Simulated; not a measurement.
# Se8Cr6, BLYP: a self-consistent calculation at fixed positions

Program: an electronic-structure code (development build), plane waves with its own PAW datasets. The cell is a slab in vacuum. It was generated, and needn't be a real material.

## Input

Lengths are in Å, energies in eV and positions fractional. Keys for the starting density, mixing and convergence are left out.

```yaml
crystal:
  lattice:
    - [3.64852, 0.0, 0.0]
    - [-0.046875, 6.410451, 0.0]
    - [0.0, 0.0, 27.38681627]
  atoms:
    - { symbol: Se, position: [0.042287, 0.273793, 0.36903602] }
    - { symbol: Se, position: [0.540369, 0.780854, 0.58441017] }
    - { symbol: Se, position: [0.558449, 0.105532, 0.46924842] }
    - { symbol: Se, position: [0.044324, 0.63289, 0.68481859] }
    - { symbol: Cr, position: [0.557343, 0.47252, 0.42211151] }
    - { symbol: Cr, position: [0.053765, 0.976349, 0.63869614] }
    - { symbol: Cr, position: [0.052906, 0.92234, 0.41118982] }
    - { symbol: Cr, position: [0.54991, 0.425608, 0.62878822] }
    - { symbol: Se, position: [0.552543, 0.781381, 0.36240685] }
    - { symbol: Se, position: [0.056638, 0.279886, 0.57636328] }
    - { symbol: Se, position: [0.032094, 0.608489, 0.47232485] }
    - { symbol: Se, position: [0.531758, 0.13271, 0.68963169] }
    - { symbol: Cr, position: [0.568776, 0.43455, 0.31036832] }
    - { symbol: Cr, position: [0.058024, 0.949704, 0.5247835] }
kpoints:
  mp_grid: { grid: [5, 3, 1], shift: [0.5, 0.0, 0.0] }
magnetization:
  spin_polarized: false
scf:
  occupations: { method: fermi_dirac }
  lower_state_search: "off"
hamiltonian:
  pseudopotentials: { kind: paw }
  xc: blyp
efield:
  axis: 3
  dipole_correction: true
  amplitude: 0.154
basis:
  ecutwfc: 420
```

## Result

- Free energy: -64148.0867 eV per cell, -4582.0062 eV per atom (its zero depends on the PAW datasets)
- Energy extrapolated to zero smearing: -64147.5530 eV per cell
- Valence electrons: 212
- k-points at the start of the run: 8
- Spin: not polarised

Electrons near each atom are the smooth valence density's integral over a sphere (radii in Å: Se 1.40, Cr 1.40). The spheres may overlap, only waves up to 11 Å⁻¹ are summed, and the values aren't ionic charges.

| Atom | Electrons |
|---|---|
| Se 1 | 15.08 |
| Se 2 | 15.06 |
| Se 3 | 15.09 |
| Se 4 | 14.87 |
| Cr 5 | 13.32 |
| Cr 6 | 13.27 |
| Cr 7 | 13.34 |
| Cr 8 | 13.23 |
| Se 9 | 15.14 |
| Se 10 | 15.10 |
| Se 11 | 15.13 |
| Se 12 | 15.00 |
| Cr 13 | 12.89 |
| Cr 14 | 13.21 |

Long-wave Fourier components of the smooth valence density, as its integral over the cell times exp(-iG·r), in electrons:

| h k l | d, Å | Re | Im |
|---|---|---|---|
| 0 0 1 | 27.387 | -154 | 11.2 |
| 0 0 2 | 13.693 | 33.9 | -4.59 |
| 0 0 3 | 9.129 | 47.1 | -14.1 |
| 0 0 4 | 6.847 | -45.9 | 23.1 |
| 0 1 0 | 6.410 | 1.31 | -1.04 |
| 0 1 1 | 6.242 | -7.26 | 11.2 |
| 0 1 -1 | 6.242 | -5.69 | -15.3 |
| 0 1 2 | 5.806 | 13.9 | -4.48 |
| 0 1 -2 | 5.806 | 15.8 | 18.3 |
| 0 0 5 | 5.477 | 5.49 | -12.8 |
| 0 1 3 | 5.246 | -10.9 | -7.19 |
| 0 1 -3 | 5.246 | -18.5 | -5.88 |
| 0 1 4 | 4.679 | 1.81 | 6.20 |
| 0 1 -4 | 4.679 | 9.38 | -3.62 |

This state isn't known to be the ground state.
